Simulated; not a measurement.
# RbF3V, LDA with spin-orbit coupling: a self-consistent calculation at fixed positions

Program: an electronic-structure code (development build), plane waves with its own PAW datasets. The cell matches entry 4344528 of the Crystallography Open Database, at 1.036 times its volume per atom.

## Input

Lengths are in Å, energies in eV and positions fractional. Keys for the starting density, mixing and convergence are left out.

```yaml
crystal:
  lattice:
    - [4.23122, 0.0, 0.0]
    - [0.0, 4.23122, 0.0]
    - [0.0, 0.0, 4.23122]
  atoms:
    - { symbol: Rb, position: [0.0, 0.0, 0.0] }
    - { symbol: F, position: [0.5, 0.5, 0.0] }
    - { symbol: F, position: [0.0, 0.5, 0.5] }
    - { symbol: F, position: [0.5, 0.0, 0.5] }
    - { symbol: V, position: [0.5, 0.5, 0.5], spin: 2, spin_axis: [0.59583, 0.51808, 0.61366] }
kpoints:
  mp_grid: { grid: [4, 4, 4], shift: [0.5, 0.5, 0.5] }
magnetization:
  noncollinear: true
  spin_orbit: true
scf:
  occupations: { method: fermi_dirac }
hamiltonian:
  pseudopotentials: { kind: paw_fr }
  xc: lda
basis:
  ecutwfc: 420
```

## Result

- Free energy: -8417.3954 eV per cell, -1683.4791 eV per atom (its zero depends on the PAW datasets)
- Energy extrapolated to zero smearing: -8417.3851 eV per cell
- Valence electrons: 43
- k-points at the start of the run: 32
- Spin: spinor wavefunctions
- Total spin moment of the cell: about (1.8, 1.6, 1.8) μB

Electrons near each atom are the smooth valence density's integral over a sphere (radii in Å: Rb 1.40, F 0.96, V 1.40). The spheres may overlap, only waves up to 11 Å⁻¹ are summed, and the values aren't ionic charges. The spin moments are the program's own, under a smooth weight round each atom that overlaps its neighbours', so an atom can show some of a neighbour's spin and they needn't add up to the total.

| Atom | Electrons | Spin moment (x, y, z), μB |
|---|---|---|
| Rb 1 | 7.44 | 0.00, 0.00, 0.00 |
| F 2 | 6.68 | 0.12, 0.10, 0.12 |
| F 3 | 6.68 | 0.12, 0.10, 0.12 |
| F 4 | 6.68 | 0.12, 0.10, 0.12 |
| V 5 | 12.15 | 1.43, 1.24, 1.47 |

Long-wave Fourier components of the smooth valence density, as its integral over the cell times exp(-iG·r), in electrons:

| h k l | d, Å | Re | Im |
|---|---|---|---|
| 0 0 1 | 4.231 | -10.5 | 0.00 |
| 0 1 0 | 4.231 | -10.5 | 0.00 |
| 1 0 0 | 4.231 | -10.5 | 0.00 |
| 0 1 1 | 2.992 | 7.01 | 0.00 |
| 0 1 -1 | 2.992 | 7.01 | 0.00 |
| 1 0 1 | 2.992 | 7.01 | 0.00 |
| 1 0 -1 | 2.992 | 7.01 | 0.00 |
| 1 1 0 | 2.992 | 7.01 | 0.00 |
| 1 -1 0 | 2.992 | 7.01 | 0.00 |
| 1 1 1 | 2.443 | 10.2 | 0.00 |
| 1 1 -1 | 2.443 | 10.2 | 0.00 |
| 1 -1 1 | 2.443 | 10.2 | 0.00 |
| 1 -1 -1 | 2.443 | 10.2 | 0.00 |
| 0 0 2 | 2.116 | 21.0 | 0.00 |

This state isn't known to be the ground state.
